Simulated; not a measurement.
# AuSm, PBE: a self-consistent calculation at fixed positions

Program: an electronic-structure code (development build), plane waves with its own PAW datasets. The cell matches entry 1510300 of the Crystallography Open Database, at 1.026 times its volume per atom.

## Input

Lengths are in Å, energies in eV and positions fractional. Keys for the starting density, mixing and convergence are left out.

```yaml
crystal:
  lattice:
    - [3.651676, 0.0, 0.0]
    - [0.0, 3.651676, 0.0]
    - [0.0, 0.0, 3.651676]
  atoms:
    - { symbol: Au, position: [0.0, 0.0, 0.0] }
    - { symbol: Sm, position: [0.5, 0.5, 0.5] }
kpoints:
  mp_grid: { grid: [5, 5, 5], shift: [0.0, 0.0, 0.0] }
magnetization:
  spin_polarized: false
scf:
  occupations: { method: fermi_dirac }
  lower_state_search: "off"
hamiltonian:
  pseudopotentials: { kind: paw }
  xc: pbe
basis:
  ecutwfc: 420
```

## Result

- Free energy: -21391.0032 eV per cell, -10695.5016 eV per atom (its zero depends on the PAW datasets)
- Energy extrapolated to zero smearing: -21390.6038 eV per cell
- Valence electrons: 35
- k-points at the start of the run: 10
- Spin: not polarised

Electrons near each atom are the smooth valence density's integral over a sphere (radii in Å: Au 1.40, Sm 1.40). The spheres may overlap, only waves up to 11 Å⁻¹ are summed, and the values aren't ionic charges.

| Atom | Electrons |
|---|---|
| Au 1 | 17.86 |
| Sm 2 | 13.71 |

Long-wave Fourier components of the smooth valence density, as its integral over the cell times exp(-iG·r), in electrons:

| h k l | d, Å | Re | Im |
|---|---|---|---|
| 0 0 1 | 3.652 | 3.40 | 0.00 |
| 0 1 0 | 3.652 | 3.40 | 0.00 |
| 1 0 0 | 3.652 | 3.40 | 0.00 |
| 0 1 1 | 2.582 | 17.4 | 0.00 |
| 0 1 -1 | 2.582 | 17.4 | 0.00 |
| 1 0 1 | 2.582 | 17.4 | 0.00 |
| 1 0 -1 | 2.582 | 17.4 | 0.00 |
| 1 1 0 | 2.582 | 17.4 | 0.00 |
| 1 -1 0 | 2.582 | 17.4 | 0.00 |
| 1 1 1 | 2.108 | 1.92 | 0.00 |
| 1 1 -1 | 2.108 | 1.92 | 0.00 |
| 1 -1 1 | 2.108 | 1.92 | 0.00 |
| 1 -1 -1 | 2.108 | 1.92 | 0.00 |
| 0 0 2 | 1.826 | 10.2 | 0.00 |

This state isn't known to be the ground state.
